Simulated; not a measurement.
# F6AsK, PBE: a self-consistent calculation at fixed positions

Program: an electronic-structure code (development build), plane waves with its own PAW datasets. The cell is strained, with displaced atoms. It was generated, and needn't be a real material.

## Input

Lengths are in Å, energies in eV and positions fractional. Keys for the starting density, mixing and convergence are left out.

```yaml
crystal:
  lattice:
    - [3.899407, 2.15071, 2.34447]
    - [-3.970532, 2.273052, 2.345218]
    - [0.070389, -4.440171, 2.359284]
  atoms:
    - { symbol: F, position: [0.261861, 0.275787, 0.917226] }
    - { symbol: F, position: [0.920763, 0.255342, 0.265286] }
    - { symbol: F, position: [0.271839, 0.921565, 0.262974] }
    - { symbol: F, position: [0.066838, 0.723724, 0.715816] }
    - { symbol: F, position: [0.735853, 0.735578, 0.063565] }
    - { symbol: F, position: [0.755193, 0.074916, 0.737604] }
    - { symbol: As, position: [0.997107, 0.992593, 0.998836] }
    - { symbol: K, position: [0.488689, 0.508211, 0.509154] }
kpoints:
  mp_grid: { grid: [4, 4, 4], shift: [0.0, 0.5, 0.0] }
magnetization:
  spin_polarized: false
scf:
  occupations: { method: fermi_dirac }
  lower_state_search: "off"
hamiltonian:
  pseudopotentials: { kind: paw }
  xc: pbe
basis:
  ecutwfc: 420
```

## Result

- Free energy: -11245.9862 eV per cell, -1405.7483 eV per atom (its zero depends on the PAW datasets)
- Energy extrapolated to zero smearing: -11245.9862 eV per cell
- Valence electrons: 66
- k-points at the start of the run: 32
- Spin: not polarised

Electrons near each atom are the smooth valence density's integral over a sphere (radii in Å: F 0.96, As 1.40, K 1.40). The spheres may overlap, only waves up to 11 Å⁻¹ are summed, and the values aren't ionic charges.

| Atom | Electrons |
|---|---|
| F 1 | 6.65 |
| F 2 | 6.67 |
| F 3 | 6.64 |
| F 4 | 6.65 |
| F 5 | 6.70 |
| F 6 | 6.69 |
| As 7 | 15.38 |
| K 8 | 7.80 |

Long-wave Fourier components of the smooth valence density, as its integral over the cell times exp(-iG·r), in electrons:

| h k l | d, Å | Re | Im |
|---|---|---|---|
| 0 1 0 | 4.913 | 13.8 | 0.99 |
| 0 0 1 | 4.848 | 13.7 | 1.09 |
| 1 0 0 | 4.842 | 15.0 | 0.19 |
| 1 -1 0 | 3.933 | 16.7 | 1.72 |
| 0 1 -1 | 3.915 | 16.2 | 1.08 |
| 1 0 -1 | 3.811 | 15.8 | 0.34 |
| 1 0 1 | 3.138 | 11.6 | 1.89 |
| 0 1 1 | 3.120 | 12.3 | -1.27 |
| 1 1 0 | 3.108 | 12.7 | 1.14 |
| 1 -1 1 | 3.089 | 15.4 | 1.68 |
| 1 -1 -1 | 3.021 | 16.1 | -1.64 |
| 1 1 -1 | 3.002 | 15.0 | 0.70 |
| 0 2 0 | 2.457 | -0.63 | -0.09 |
| 1 -2 0 | 2.429 | -12.7 | 0.12 |

This state isn't known to be the ground state.
